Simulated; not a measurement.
# Rh3In3Er3, r2SCAN: a self-consistent calculation at fixed positions

Program: an electronic-structure code (development build), plane waves with its own PAW datasets. The cell is a known structure type with other elements put in, then strained and with its atoms displaced. It was generated, and needn't be a real material.

## Input

Lengths are in Å, energies in eV and positions fractional. Keys for the starting density, mixing and convergence are left out.

```yaml
crystal:
  lattice:
    - [7.288076, -0.048234, 0.079691]
    - [-3.68581, 6.461003, 0.006696]
    - [0.041833, 0.028211, 3.845212]
  atoms:
    - { symbol: Rh, position: [0.323789, 0.660592, 0.056323] }
    - { symbol: Rh, position: [0.678541, 0.335217, 0.0021] }
    - { symbol: Rh, position: [0.993515, 0.989142, 0.452494] }
    - { symbol: In, position: [0.233236, 0.969033, 0.012844] }
    - { symbol: In, position: [0.743089, 0.756387, 0.981736] }
    - { symbol: In, position: [0.991474, 0.2596, 0.025722] }
    - { symbol: Er, position: [0.58822, 0.015632, 0.509977] }
    - { symbol: Er, position: [0.407755, 0.408238, 0.482502] }
    - { symbol: Er, position: [0.011484, 0.583432, 0.479052] }
kpoints:
  mp_grid: { grid: [3, 3, 5], shift: [0.0, 0.5, 0.0] }
magnetization:
  spin_polarized: false
scf:
  occupations: { method: fermi_dirac }
  lower_state_search: standard
hamiltonian:
  pseudopotentials: { kind: paw }
  xc: r2scan
basis:
  ecutwfc: 500
```

## Result

- Free energy: -72377.1257 eV per cell, -8041.9029 eV per atom (its zero depends on the PAW datasets)
- Energy extrapolated to zero smearing: -72376.5513 eV per cell
- Valence electrons: 156
- k-points at the start of the run: 23
- Spin: not polarised

Electrons near each atom are the smooth valence density's integral over a sphere (radii in Å: Rh 1.40, In 1.40, Er 1.40). The spheres may overlap, only waves up to 11 Å⁻¹ are summed, and the values aren't ionic charges.

| Atom | Electrons |
|---|---|
| Rh 1 | 16.47 |
| Rh 2 | 16.40 |
| Rh 3 | 16.54 |
| In 4 | 11.75 |
| In 5 | 11.69 |
| In 6 | 11.76 |
| Er 7 | 20.06 |
| Er 8 | 20.02 |
| Er 9 | 20.16 |

Long-wave Fourier components of the smooth valence density, as its integral over the cell times exp(-iG·r), in electrons:

| h k l | d, Å | Re | Im |
|---|---|---|---|
| 0 1 0 | 6.436 | -3.78 | 0.23 |
| 1 -1 0 | 6.378 | -7.86 | 0.96 |
| 1 0 0 | 6.305 | 0.23 | -0.46 |
| 0 0 1 | 3.844 | -9.98 | -12.6 |
| 1 -2 0 | 3.719 | 7.45 | 7.16 |
| 1 1 0 | 3.676 | 11.1 | 18.1 |
| 2 -1 0 | 3.643 | 5.66 | -11.9 |
| 0 1 1 | 3.322 | -2.71 | 4.70 |
| 1 0 1 | 3.321 | -8.34 | -2.35 |
| 1 -1 1 | 3.310 | -2.06 | -0.47 |
| 0 1 -1 | 3.279 | -5.80 | -0.09 |
| 1 -1 -1 | 3.275 | -7.02 | 1.24 |
| 1 0 -1 | 3.245 | 4.57 | 6.46 |
| 0 2 0 | 3.218 | 21.0 | 3.69 |

This state isn't known to be the ground state.
